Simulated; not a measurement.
# Ni5Y, a composed functional: a self-consistent calculation at fixed positions

Program: an electronic-structure code (development build), plane waves with its own PAW datasets. The cell is strained, with displaced atoms. It was generated, and needn't be a real material.

## Input

Lengths are in Å, energies in eV and positions fractional. Keys for the starting density, mixing and convergence are left out.

```yaml
crystal:
  lattice:
    - [2.458543, 4.261209, 0.012374]
    - [-2.446728, 4.254387, -0.005469]
    - [0.014552, 0.003251, 4.003397]
  atoms:
    - { symbol: Ni, position: [0.49767, 0.491166, 0.491056] }
    - { symbol: Ni, position: [0.498346, 0.002153, 0.504195] }
    - { symbol: Ni, position: [0.00278, 0.497325, 0.493147] }
    - { symbol: Ni, position: [0.33634, 0.324976, 0.006791] }
    - { symbol: Ni, position: [0.668852, 0.66965, 0.99091] }
    - { symbol: "Y", position: [0.004022, 0.005346, 0.997548] }
kpoints:
  mp_grid: { grid: [4, 4, 5], shift: [0.0, 0.0, 0.0] }
magnetization:
  spin_polarized: false
scf:
  occupations: { method: fermi_dirac, width: 0.0103 }
  lower_state_search: "off"
hamiltonian:
  pseudopotentials: { kind: paw }
  xc: { exchange: { rpbe: 0.73, slater: 0.27 }, correlation: lda }
basis:
  ecutwfc: 420
```

## Result

- Free energy: -33098.0000 eV per cell, -5516.3333 eV per atom (its zero depends on the PAW datasets)
- Energy extrapolated to zero smearing: -33097.9971 eV per cell
- Valence electrons: 101
- k-points at the start of the run: 42
- Spin: not polarised

Electrons near each atom are the smooth valence density's integral over a sphere (radii in Å: Ni 1.38, Y 1.40). The spheres may overlap, only waves up to 11 Å⁻¹ are summed, and the values aren't ionic charges.

| Atom | Electrons |
|---|---|
| Ni 1 | 17.87 |
| Ni 2 | 17.90 |
| Ni 3 | 17.87 |
| Ni 4 | 17.91 |
| Ni 5 | 17.87 |
| Y 6 | 8.92 |

Long-wave Fourier components of the smooth valence density, as its integral over the cell times exp(-iG·r), in electrons:

| h k l | d, Å | Re | Im |
|---|---|---|---|
| 1 1 0 | 4.258 | -24.8 | 0.70 |
| 1 0 0 | 4.255 | -23.9 | -0.59 |
| 0 1 0 | 4.245 | -22.8 | -1.83 |
| 0 0 1 | 4.003 | -8.23 | -0.79 |
| 1 0 1 | 2.926 | 3.86 | 0.48 |
| 0 1 -1 | 2.921 | 7.13 | -0.90 |
| 1 1 1 | 2.919 | 5.57 | -1.85 |
| 1 1 -1 | 2.914 | 3.15 | -0.74 |
| 1 0 -1 | 2.906 | 6.19 | 0.83 |
| 0 1 1 | 2.905 | 4.63 | 2.42 |
| 2 1 0 | 2.460 | 16.2 | -1.45 |
| 1 2 0 | 2.454 | 16.1 | -1.07 |
| 1 -1 0 | 2.453 | 16.1 | -1.15 |
| 2 2 0 | 2.129 | 26.3 | 1.08 |

This state isn't known to be the ground state.
